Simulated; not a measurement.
# Ce2Cd2Cs2Se6, PBE: a self-consistent calculation at fixed positions

Program: an electronic-structure code (development build), plane waves with its own PAW datasets. The cell is a slab in vacuum. It was generated, and needn't be a real material.

## Input

Lengths are in Å, energies in eV and positions fractional. Keys for the starting density, mixing and convergence are left out.

```yaml
crystal:
  lattice:
    - [4.321401, 0.0, 0.0]
    - [0.194486, 11.236648, 0.0]
    - [0.0, 0.0, 17.937012]
  atoms:
    - { symbol: Ce, position: [0.747867, 0.985242, 0.169486] }
    - { symbol: Ce, position: [0.882717, 0.502601, 0.162132] }
    - { symbol: Cd, position: [0.323512, 0.25644, 0.198951] }
    - { symbol: Cd, position: [0.363137, 0.761067, 0.126353] }
    - { symbol: Cs, position: [0.79088, 0.271943, 0.362868] }
    - { symbol: Cs, position: [0.367682, 0.764963, 0.354891] }
    - { symbol: Se, position: [0.799692, 0.210412, 0.104424] }
    - { symbol: Se, position: [0.860689, 0.734482, 0.204481] }
    - { symbol: Se, position: [0.334924, 0.04889, 0.264327] }
    - { symbol: Se, position: [0.338267, 0.582019, 0.054965] }
    - { symbol: Se, position: [0.355683, 0.950181, 0.059906] }
    - { symbol: Se, position: [0.322451, 0.459678, 0.257267] }
kpoints:
  mp_grid: { grid: [4, 2, 1], shift: [0.0, 0.0, 0.0] }
magnetization:
  spin_polarized: false
scf:
  occupations: { method: fermi_dirac }
  lower_state_search: "off"
hamiltonian:
  pseudopotentials: { kind: paw }
  xc: pbe
basis:
  ecutwfc: 420
```

## Result

- Free energy: -73827.3348 eV per cell, -6152.2779 eV per atom (its zero depends on the PAW datasets)
- Energy extrapolated to zero smearing: -73827.0488 eV per cell
- Valence electrons: 178
- k-points at the start of the run: 6
- Spin: not polarised

Electrons near each atom are the smooth valence density's integral over a sphere (radii in Å: Ce 1.40, Cd 1.40, Cs 1.40, Se 1.40). The spheres may overlap, only waves up to 11 Å⁻¹ are summed, and the values aren't ionic charges.

| Atom | Electrons |
|---|---|
| Ce 1 | 9.52 |
| Ce 2 | 9.41 |
| Cd 3 | 18.83 |
| Cd 4 | 19.08 |
| Cs 5 | 6.69 |
| Cs 6 | 6.68 |
| Se 7 | 14.96 |
| Se 8 | 15.27 |
| Se 9 | 15.20 |
| Se 10 | 15.10 |
| Se 11 | 15.12 |
| Se 12 | 15.23 |

Long-wave Fourier components of the smooth valence density, as its integral over the cell times exp(-iG·r), in electrons:

| h k l | d, Å | Re | Im |
|---|---|---|---|
| 0 0 1 | 17.937 | 65.6 | -134 |
| 0 1 0 | 11.237 | 3.51 | 5.49 |
| 0 1 1 | 9.522 | 1.61 | 11.2 |
| 0 1 -1 | 9.522 | 5.29 | 14.5 |
| 0 0 2 | 8.969 | -45.3 | -72.5 |
| 0 1 2 | 7.010 | 14.0 | 10.5 |
| 0 1 -2 | 7.010 | -8.79 | 17.8 |
| 0 0 3 | 5.979 | -30.9 | -9.19 |
| 0 2 0 | 5.618 | -13.0 | -6.74 |
| 0 2 1 | 5.362 | -2.16 | 5.07 |
| 0 2 -1 | 5.362 | 3.34 | -21.8 |
| 0 1 3 | 5.278 | 17.0 | -6.42 |
| 0 1 -3 | 5.278 | -16.2 | 5.64 |
| 0 2 2 | 4.761 | -0.29 | 8.59 |

This state isn't known to be the ground state.
